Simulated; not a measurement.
# In4S4, r2SCAN: a self-consistent calculation at fixed positions

Program: an electronic-structure code (development build), plane waves with its own PAW datasets. The cell is a known structure type with other elements put in, at an estimated volume, with no exact symmetry. It was generated, and needn't be a real material.

## Input

Lengths are in Å, energies in eV and positions fractional. Keys for the starting density, mixing and convergence are left out.

```yaml
crystal:
  lattice:
    - [4.57616551, 0.00301622, -0.05339894]
    - [0.00722595, 10.83788691, -0.47700696]
    - [-0.04736447, -0.17660237, 4.0571628]
  atoms:
    - { symbol: In, position: [0.126682, 0.125506, 0.26574] }
    - { symbol: In, position: [0.878233, 0.887567, 0.757097] }
    - { symbol: In, position: [0.638586, 0.376223, 0.749608] }
    - { symbol: In, position: [0.373973, 0.625588, 0.260471] }
    - { symbol: S, position: [0.500815, 0.857562, 0.25695] }
    - { symbol: S, position: [0.500653, 0.141378, 0.76796] }
    - { symbol: S, position: [0.990054, 0.654864, 0.747878] }
    - { symbol: S, position: [0.001084, 0.350084, 0.240674] }
kpoints:
  mp_grid: { grid: [4, 2, 5], shift: [0.5, 0.0, 0.5] }
magnetization:
  spin_polarized: false
scf:
  occupations: { method: fermi_dirac }
  lower_state_search: "off"
hamiltonian:
  pseudopotentials: { kind: paw }
  xc: r2scan
basis:
  ecutwfc: 500
```

## Result

- Free energy: -26073.8614 eV per cell, -3259.2327 eV per atom (its zero depends on the PAW datasets)
- Energy extrapolated to zero smearing: -26073.8097 eV per cell
- Valence electrons: 76
- k-points at the start of the run: 20
- Spin: not polarised

Electrons near each atom are the smooth valence density's integral over a sphere (radii in Å: In 1.40, S 1.32). The spheres may overlap, only waves up to 11 Å⁻¹ are summed, and the values aren't ionic charges.

| Atom | Electrons |
|---|---|
| In 1 | 11.31 |
| In 2 | 11.28 |
| In 3 | 11.29 |
| In 4 | 11.26 |
| S 5 | 5.26 |
| S 6 | 5.26 |
| S 7 | 5.25 |
| S 8 | 5.30 |

Long-wave Fourier components of the smooth valence density, as the integral over the cell of the density times exp(-iG·r), in electrons:

| h k l | d, Å | Re | Im |
|---|---|---|---|
| 0 1 0 | 10.807 | 1.19 | -0.50 |
| 0 2 0 | 5.403 | -3.38 | -0.05 |
| 1 0 0 | 4.575 | 0.70 | 0.58 |
| 1 -1 0 | 4.213 | 8.82 | 0.35 |
| 1 1 0 | 4.213 | 9.95 | -0.94 |
| 0 0 1 | 4.045 | -0.61 | 0.04 |
| 0 1 -1 | 3.902 | -0.01 | -0.72 |
| 0 1 1 | 3.684 | 0.38 | 0.34 |
| 0 3 0 | 3.602 | 1.95 | 0.73 |
| 1 -2 0 | 3.492 | 24.1 | 0.35 |
| 1 2 0 | 3.491 | -24.0 | 1.67 |
| 0 2 -1 | 3.383 | 20.7 | 0.03 |
| 0 2 1 | 3.110 | -20.0 | 2.67 |
| 1 0 -1 | 3.066 | 22.2 | 0.51 |

This state isn't known to be the ground state.
